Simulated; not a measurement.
# Sc3Al12, r2SCAN: a self-consistent calculation at fixed positions

Program: an electronic-structure code (development build), plane waves with its own PAW datasets. The cell is a known structure type with other elements put in, at an estimated volume. It was generated, and needn't be a real material.

## Input

Lengths are in Å, energies in eV and positions fractional. Keys for the starting density, mixing and convergence are left out.

```yaml
crystal:
  lattice:
    - [5.410008, 0.0, 0.0]
    - [2.705004, -9.132942, 0.0]
    - [0.963813, 0.0, -5.273672]
  atoms:
    - { symbol: Sc, position: [0.28855, 0.2735, 0.1911] }
    - { symbol: Sc, position: [0.56205, 0.7265, 0.1911] }
    - { symbol: Al, position: [0.2655, 0.0, 0.0048] }
    - { symbol: Sc, position: [0.7728, 0.0, 0.8505] }
    - { symbol: Al, position: [0.6177, 0.0, 0.3647] }
    - { symbol: Al, position: [0.8149, 0.2366, 0.0771] }
    - { symbol: Al, position: [0.0515, 0.7634, 0.0771] }
    - { symbol: Al, position: [0.4526, 0.2454, 0.6757] }
    - { symbol: Al, position: [0.698, 0.7546, 0.6757] }
    - { symbol: Al, position: [0.0236, 0.153, 0.5442] }
    - { symbol: Al, position: [0.1766, 0.847, 0.5442] }
    - { symbol: Al, position: [0.8379, 0.4672, 0.4379] }
    - { symbol: Al, position: [0.3051, 0.5328, 0.4379] }
    - { symbol: Al, position: [0.9929, 0.4924, 0.924] }
    - { symbol: Al, position: [0.4853, 0.5076, 0.924] }
kpoints:
  mp_grid: { grid: [4, 2, 4], shift: [0.0, 0.5, 0.5] }
magnetization:
  spin_polarized: false
scf:
  occupations: { method: fermi_dirac }
  lower_state_search: "off"
hamiltonian:
  pseudopotentials: { kind: paw }
  xc: r2scan
basis:
  ecutwfc: 500
```

## Result

- Free energy: -12907.0262 eV per cell, -860.4684 eV per atom (its zero depends on the PAW datasets)
- Energy extrapolated to zero smearing: -12906.8856 eV per cell
- Valence electrons: 69
- k-points at the start of the run: 16
- Spin: not polarised

Electrons near each atom are the smooth valence density's integral over a sphere (radii in Å: Sc 1.40, Al 1.40). The spheres may overlap, only waves up to 11 Å⁻¹ are summed, and the values aren't ionic charges.

| Atom | Electrons |
|---|---|
| Sc 1 | 9.88 |
| Sc 2 | 9.88 |
| Al 3 | 2.08 |
| Sc 4 | 10.01 |
| Al 5 | 2.09 |
| Al 6 | 2.12 |
| Al 7 | 2.12 |
| Al 8 | 2.08 |
| Al 9 | 2.08 |
| Al 10 | 2.15 |
| Al 11 | 2.15 |
| Al 12 | 2.09 |
| Al 13 | 2.09 |
| Al 14 | 2.15 |
| Al 15 | 2.15 |

Long-wave Fourier components of the smooth valence density, as its integral over the cell times exp(-iG·r), in electrons:

| h k l | d, Å | Re | Im |
|---|---|---|---|
| 0 1 0 | 9.133 | 5.80 | 0.00 |
| 0 0 1 | 5.274 | 10.4 | -8.11 |
| 1 0 0 | 5.109 | -7.58 | 3.14 |
| 1 1 0 | 5.109 | -7.59 | 3.14 |
| 0 1 1 | 4.567 | 3.18 | 8.21 |
| 0 1 -1 | 4.567 | 3.19 | -8.21 |
| 0 2 0 | 4.566 | -5.97 | 0.00 |
| 1 0 1 | 4.034 | -12.1 | 11.2 |
| 1 1 1 | 4.034 | -12.1 | 11.2 |
| 1 2 0 | 4.007 | 11.7 | 12.5 |
| 1 -1 0 | 4.007 | 11.7 | 12.5 |
| 0 2 1 | 3.452 | -0.51 | 17.1 |
| 0 2 -1 | 3.452 | -0.51 | -17.1 |
| 1 2 1 | 3.421 | 3.81 | -2.32 |

This state isn't known to be the ground state.
